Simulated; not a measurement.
# F6In2, PBE with spin-orbit coupling: a self-consistent calculation at fixed positions

Program: an electronic-structure code (development build), plane waves with its own PAW datasets. The cell is strained, with displaced atoms. It was generated, and needn't be a real material.

## Input

Lengths are in Å, energies in eV and positions fractional. Keys for the starting density, mixing and convergence are left out.

```yaml
crystal:
  lattice:
    - [1.401505, -4.381589, 0.02667]
    - [0.001127, 2.438792, -3.913469]
    - [6.188345, 4.39105, -0.023011]
  atoms:
    - { symbol: F, position: [0.825509, 0.762079, 0.753245] }
    - { symbol: F, position: [0.224843, 0.303944, 0.734877] }
    - { symbol: F, position: [0.67013, 0.167896, 0.757848] }
    - { symbol: F, position: [0.159051, 0.239499, 0.238276] }
    - { symbol: F, position: [0.727657, 0.672161, 0.246035] }
    - { symbol: F, position: [0.327989, 0.802696, 0.258087] }
    - { symbol: In, position: [0.022457, 0.016228, 0.989437] }
    - { symbol: In, position: [0.469055, 0.471349, 0.498043] }
kpoints:
  mp_grid: { grid: [5, 5, 3], shift: [0.5, 0.5, 0.5] }
magnetization:
  noncollinear: true
  spin_orbit: true
scf:
  occupations: { method: gaussian, width: 0.0148 }
hamiltonian:
  pseudopotentials: { kind: paw_fr }
  xc: pbe
basis:
  ecutwfc: 420
```

## Result

- Free energy: -16046.7459 eV per cell, -2005.8432 eV per atom (its zero depends on the PAW datasets)
- Energy extrapolated to zero smearing: -16046.7459 eV per cell
- Valence electrons: 68
- k-points at the start of the run: 38
- Spin: spinor wavefunctions, with every site's spin moment under 0.01 μB

Electrons near each atom are the smooth valence density's integral over a sphere (radii in Å: F 0.96, In 1.40). The spheres may overlap, only waves up to 11 Å⁻¹ are summed, and the values aren't ionic charges.

| Atom | Electrons |
|---|---|
| F 1 | 6.67 |
| F 2 | 6.70 |
| F 3 | 6.67 |
| F 4 | 6.66 |
| F 5 | 6.64 |
| F 6 | 6.66 |
| In 7 | 11.13 |
| In 8 | 11.11 |

Long-wave Fourier components of the smooth valence density, as its integral over the cell times exp(-iG·r), in electrons:

| h k l | d, Å | Re | Im |
|---|---|---|---|
| 0 0 1 | 7.102 | 0.14 | 0.57 |
| 1 -1 -1 | 3.932 | -1.11 | -0.98 |
| 0 1 0 | 3.899 | 1.04 | -2.36 |
| 1 0 0 | 3.898 | 0.47 | -2.61 |
| 1 -1 0 | 3.744 | 27.1 | 2.21 |
| 0 1 1 | 3.727 | 27.2 | 3.05 |
| 1 0 -1 | 3.706 | 26.2 | -0.43 |
| 0 0 2 | 3.551 | -19.2 | 0.47 |
| 1 -1 -2 | 3.200 | 5.51 | -0.73 |
| 1 0 1 | 3.186 | 7.00 | 3.10 |
| 0 1 -1 | 3.174 | 6.22 | -1.98 |
| 1 -1 1 | 2.916 | 1.21 | -0.32 |
| 0 1 2 | 2.913 | -2.56 | -0.58 |
| 1 0 -2 | 2.894 | 1.14 | -2.60 |

This state isn't known to be the ground state.
